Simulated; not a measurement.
# Cr2, a composed functional +U: a self-consistent calculation at fixed positions

Program: an electronic-structure code (development build), plane waves with its own PAW datasets. The cell is a known structure type with other elements put in, at an estimated volume. It was generated, and needn't be a real material.

## Input

Lengths are in Å, energies in eV and positions fractional. Keys for the starting density, mixing and convergence are left out.

```yaml
crystal:
  lattice:
    - [-1.545216, 1.545216, 1.545216]
    - [1.545216, -1.545216, 1.545216]
    - [3.090432, 3.090432, -3.090432]
  atoms:
    - { symbol: Cr, position: [0.0, 0.0, 0.0], spin: 3.0 }
    - { symbol: Cr, position: [0.0, 0.0, 0.5], spin: 3.0 }
kpoints:
  mp_grid: { grid: [8, 8, 4], shift: [0.0, 0.0, 0.5] }
magnetization:
  spin_polarized: true
scf:
  occupations: { method: fermi_dirac }
hamiltonian:
  pseudopotentials: { kind: paw }
  xc: { exchange: { pbe: 0.89, rpw86: 0.11 }, correlation: vwn5 }
  hubbard:
    projectors: all-electron-ortho-atomic
    sites: [{ species: Cr, l: d, u_eff: 1.54 }]
basis:
  ecutwfc: 420
```

## Result

- Free energy: -6808.1274 eV per cell, -3404.0637 eV per atom (its zero depends on the PAW datasets)
- Energy extrapolated to zero smearing: -6808.0995 eV per cell
- Valence electrons: 28
- k-points at the start of the run: 128 (the crystal's symmetry wasn't imposed)
- Spin: collinear
- Total spin moment of the cell: about 0.0 μB

Electrons near each atom are the smooth valence density's integral over a sphere (radii in Å: Cr 1.40). The spheres may overlap, only waves up to 11 Å⁻¹ are summed, and the values aren't ionic charges. The spin moments are the program's own, from other spheres that don't overlap.

| Atom | Electrons | Spin moment, μB |
|---|---|---|
| Cr 1 | 13.37 | -3.45 |
| Cr 2 | 13.37 | 3.45 |

Long-wave Fourier components of the smooth valence density, as its integral over the cell times exp(-iG·r), in electrons:

| h k l | d, Å | Re | Im |
|---|---|---|---|
| 0 0 2 | 2.185 | 14.5 | 0.00 |
| 0 1 0 | 2.185 | 14.6 | 0.00 |
| 0 1 -2 | 2.185 | 14.6 | 0.00 |
| 1 0 0 | 2.185 | 14.6 | 0.00 |
| 1 0 -2 | 2.185 | 14.6 | 0.00 |
| 1 -1 0 | 2.185 | 14.7 | 0.00 |
| 1 1 -2 | 1.545 | 9.57 | 0.00 |
| 1 -1 2 | 1.545 | 9.59 | 0.00 |
| 1 -1 -2 | 1.545 | 9.59 | 0.00 |
| 0 2 -2 | 1.262 | 6.39 | 0.00 |
| 1 1 0 | 1.262 | 6.48 | 0.00 |
| 1 1 -4 | 1.262 | 6.48 | 0.00 |
| 2 0 -2 | 1.262 | 6.39 | 0.00 |
| 0 1 2 | 1.262 | 6.45 | 0.00 |

This state isn't known to be the ground state.
